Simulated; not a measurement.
# H8Cl2N4Zn, PBE: a self-consistent calculation at fixed positions

Program: an electronic-structure code (development build), plane waves with its own PAW datasets. The cell is disordered. It was generated, and needn't be a real material.

## Input

Lengths are in Å, energies in eV and positions fractional. Keys for the starting density, mixing and convergence are left out.

```yaml
crystal:
  lattice:
    - [4.865491, 0.397988, 0.750732]
    - [-0.939334, 6.302428, -0.349704]
    - [0.001182, -0.63546, 4.69275]
  atoms:
    - { symbol: H, position: [0.642294, 0.19871, 0.329753] }
    - { symbol: H, position: [0.660801, 0.102545, 0.821717] }
    - { symbol: H, position: [0.020355, 0.685946, 0.48273] }
    - { symbol: H, position: [0.487649, 0.246928, 0.084395] }
    - { symbol: Cl, position: [0.186089, 0.063287, 0.837211] }
    - { symbol: Cl, position: [0.595331, 0.880269, 0.429878] }
    - { symbol: "N", position: [0.395943, 0.566803, 0.125179] }
    - { symbol: "N", position: [0.695842, 0.632285, 0.742193] }
    - { symbol: "N", position: [0.125928, 0.678516, 0.853749] }
    - { symbol: "N", position: [0.822392, 0.464159, 0.072354] }
    - { symbol: H, position: [0.398164, 0.423373, 0.738292] }
    - { symbol: H, position: [0.678503, 0.326721, 0.728685] }
    - { symbol: H, position: [0.782886, 0.018225, 0.065025] }
    - { symbol: H, position: [0.491042, 0.912874, 0.00771] }
    - { symbol: Zn, position: [0.086518, 0.308496, 0.420156] }
kpoints:
  mp_grid: { grid: [4, 3, 4], shift: [0.0, 0.5, 0.5] }
magnetization:
  spin_polarized: false
scf:
  occupations: { method: fermi_dirac }
  lower_state_search: "off"
hamiltonian:
  pseudopotentials: { kind: paw }
  xc: pbe
basis:
  ecutwfc: 420
```

## Result

- Free energy: -7112.8418 eV per cell, -474.1895 eV per atom (its zero depends on the PAW datasets)
- Energy extrapolated to zero smearing: -7112.7389 eV per cell
- Valence electrons: 54
- k-points at the start of the run: 24
- Spin: not polarised

Electrons near each atom are the smooth valence density's integral over a sphere (radii in Å: H 0.66, Cl 1.28, N 1.02, Zn 1.40). The spheres may overlap, only waves up to 11 Å⁻¹ are summed, and the values aren't ionic charges.

| Atom | Electrons |
|---|---|
| H 1 | 0.50 |
| H 2 | 0.49 |
| H 3 | 0.41 |
| H 4 | 0.45 |
| Cl 5 | 6.09 |
| Cl 6 | 6.05 |
| N 7 | 4.18 |
| N 8 | 4.18 |
| N 9 | 4.16 |
| N 10 | 4.17 |
| H 11 | 0.45 |
| H 12 | 0.47 |
| H 13 | 0.45 |
| H 14 | 0.42 |
| Zn 15 | 10.73 |

Long-wave Fourier components of the smooth valence density, as its integral over the cell times exp(-iG·r), in electrons:

| h k l | d, Å | Re | Im |
|---|---|---|---|
| 0 1 0 | 6.262 | -6.55 | -2.29 |
| 1 0 0 | 4.885 | 3.86 | -2.76 |
| 0 0 1 | 4.613 | -0.59 | 0.80 |
| 0 1 -1 | 4.079 | 2.95 | 2.27 |
| 1 -1 0 | 3.946 | 1.31 | 7.55 |
| 1 1 0 | 3.763 | -8.56 | -9.83 |
| 1 0 1 | 3.593 | -2.69 | 0.95 |
| 0 1 1 | 3.433 | -8.05 | 8.32 |
| 1 -1 1 | 3.383 | 9.17 | -9.65 |
| 1 0 -1 | 3.157 | -3.64 | -0.14 |
| 0 2 0 | 3.131 | -1.20 | -0.15 |
| 1 1 -1 | 2.928 | 10.7 | 0.36 |
| 1 1 1 | 2.905 | 10.1 | 5.62 |
| 0 2 -1 | 2.837 | 0.72 | -10.9 |

This state isn't known to be the ground state.
